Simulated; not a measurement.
# SbAg3, PBE: a self-consistent calculation at fixed positions

Program: an electronic-structure code (development build), plane waves with its own PAW datasets. The cell matches entry 9004100 of the Crystallography Open Database, at 1.041 times its volume per atom.

## Input

Lengths are in Å, energies in eV and positions fractional. Keys for the starting density, mixing and convergence are left out.

```yaml
crystal:
  lattice:
    - [3.048719, 0.0, 0.0]
    - [0.0, 4.893357, 0.0]
    - [0.0, 0.0, 5.284582]
  atoms:
    - { symbol: Sb, position: [0.0, 0.0, 0.97512] }
    - { symbol: Ag, position: [0.5, 0.0, 0.5] }
    - { symbol: Ag, position: [0.0, 0.5, 0.64808] }
    - { symbol: Ag, position: [0.5, 0.5, 0.16016] }
kpoints:
  mp_grid: { grid: [6, 4, 4], shift: [0.0, 0.5, 0.5] }
magnetization:
  spin_polarized: false
scf:
  occupations: { method: fermi_dirac }
  lower_state_search: "off"
hamiltonian:
  pseudopotentials: { kind: paw }
  xc: pbe
basis:
  ecutwfc: 420
```

## Result

- Free energy: -29255.8605 eV per cell, -7313.9651 eV per atom (its zero depends on the PAW datasets)
- Energy extrapolated to zero smearing: -29255.8485 eV per cell
- Valence electrons: 72
- k-points at the start of the run: 16
- Spin: not polarised

Electrons near each atom are the smooth valence density's integral over a sphere (radii in Å: Sb 1.40, Ag 1.40). The spheres may overlap, only waves up to 11 Å⁻¹ are summed, and the values aren't ionic charges.

| Atom | Electrons |
|---|---|
| Sb 1 | 13.06 |
| Ag 2 | 18.03 |
| Ag 3 | 18.01 |
| Ag 4 | 18.01 |

Long-wave Fourier components of the smooth valence density, as its integral over the cell times exp(-iG·r), in electrons:

| h k l | d, Å | Re | Im |
|---|---|---|---|
| 0 0 1 | 5.285 | -5.40 | 1.20 |
| 0 1 0 | 4.893 | -4.22 | 0.00 |
| 0 1 1 | 3.591 | -3.26 | 2.18 |
| 0 1 -1 | 3.591 | -3.26 | -2.18 |
| 1 0 0 | 3.049 | -3.82 | 0.00 |
| 0 0 2 | 2.642 | 10.8 | -18.8 |
| 1 0 1 | 2.641 | 6.29 | 19.9 |
| 1 0 -1 | 2.641 | 6.29 | -19.9 |
| 1 1 0 | 2.588 | -3.42 | 0.00 |
| 1 -1 0 | 2.588 | -3.42 | 0.00 |
| 0 2 0 | 2.447 | 39.0 | 0.00 |
| 0 1 2 | 2.325 | 23.8 | 20.8 |
| 0 1 -2 | 2.325 | 23.8 | -20.8 |
| 1 1 1 | 2.324 | 28.2 | -15.4 |

This state isn't known to be the ground state.
